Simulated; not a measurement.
# Nb2N2, PBE +U: a self-consistent calculation at fixed positions

Program: an electronic-structure code (development build), plane waves with its own PAW datasets. The cell is a known structure type with other elements put in, at an estimated volume. It was generated, and needn't be a real material.

## Input

Lengths are in Å, energies in eV and positions fractional. Keys for the starting density, mixing and convergence are left out.

```yaml
crystal:
  lattice:
    - [4.53923955, 2.26961977, 2.26961977]
    - [2.26961977, 4.53923955, 2.26961977]
    - [2.26961977, 2.26961977, 4.53923955]
  atoms:
    - { symbol: Nb, position: [0.0, 0.0, 0.0], spin: 2.0 }
    - { symbol: Nb, position: [0.5, 0.5, 0.5], spin: 2.0 }
    - { symbol: "N", position: [0.25, 0.25, 0.25] }
    - { symbol: "N", position: [0.75, 0.75, 0.75] }
kpoints:
  mp_grid: { grid: [7, 7, 7], shift: [0.0, 0.0, 0.0] }
magnetization:
  spin_polarized: true
scf:
  occupations: { method: fermi_dirac }
hamiltonian:
  pseudopotentials: { kind: paw }
  xc: pbe
  hubbard:
    projectors: all-electron-ortho-atomic
    sites: [{ species: Nb, l: d, u_eff: 1.8 }]
basis:
  ecutwfc: 420
```

## Result

- Free energy: -9872.0200 eV per cell, -2468.0050 eV per atom (its zero depends on the PAW datasets)
- Energy extrapolated to zero smearing: -9871.9819 eV per cell
- Valence electrons: 36
- k-points at the start of the run: 44
- Spin: collinear, with every site's spin moment under 0.01 μB

Electrons near each atom are the smooth valence density's integral over a sphere (radii in Å: Nb 1.40, N 1.02). The spheres may overlap, only waves up to 11 Å⁻¹ are summed, and the values aren't ionic charges.

| Atom | Electrons |
|---|---|
| Nb 1 | 11.45 |
| Nb 2 | 11.45 |
| N 3 | 4.96 |
| N 4 | 4.96 |

Long-wave Fourier components of the smooth valence density, as its integral over the cell times exp(-iG·r), in electrons:

| h k l | d, Å | Re | Im |
|---|---|---|---|
| 1 0 1 | 2.621 | 5.42 | 0.00 |
| 0 1 1 | 2.621 | 5.42 | 0.00 |
| 1 1 0 | 2.621 | 5.42 | 0.00 |
| 2 2 2 | 2.621 | 5.42 | 0.00 |
| 1 1 2 | 2.270 | 14.3 | 0.00 |
| 1 2 1 | 2.270 | 14.3 | 0.00 |
| 2 1 1 | 2.270 | 14.3 | 0.00 |
| 0 1 -1 | 1.605 | 6.94 | 0.00 |
| 1 0 -1 | 1.605 | 6.94 | 0.00 |
| 1 -1 0 | 1.605 | 6.94 | 0.00 |
| 3 2 3 | 1.605 | 6.94 | 0.00 |
| 2 3 3 | 1.605 | 6.94 | 0.00 |
| 3 3 2 | 1.605 | 6.94 | 0.00 |
| 0 0 2 | 1.369 | 1.05 | 0.00 |

This state isn't known to be the ground state.
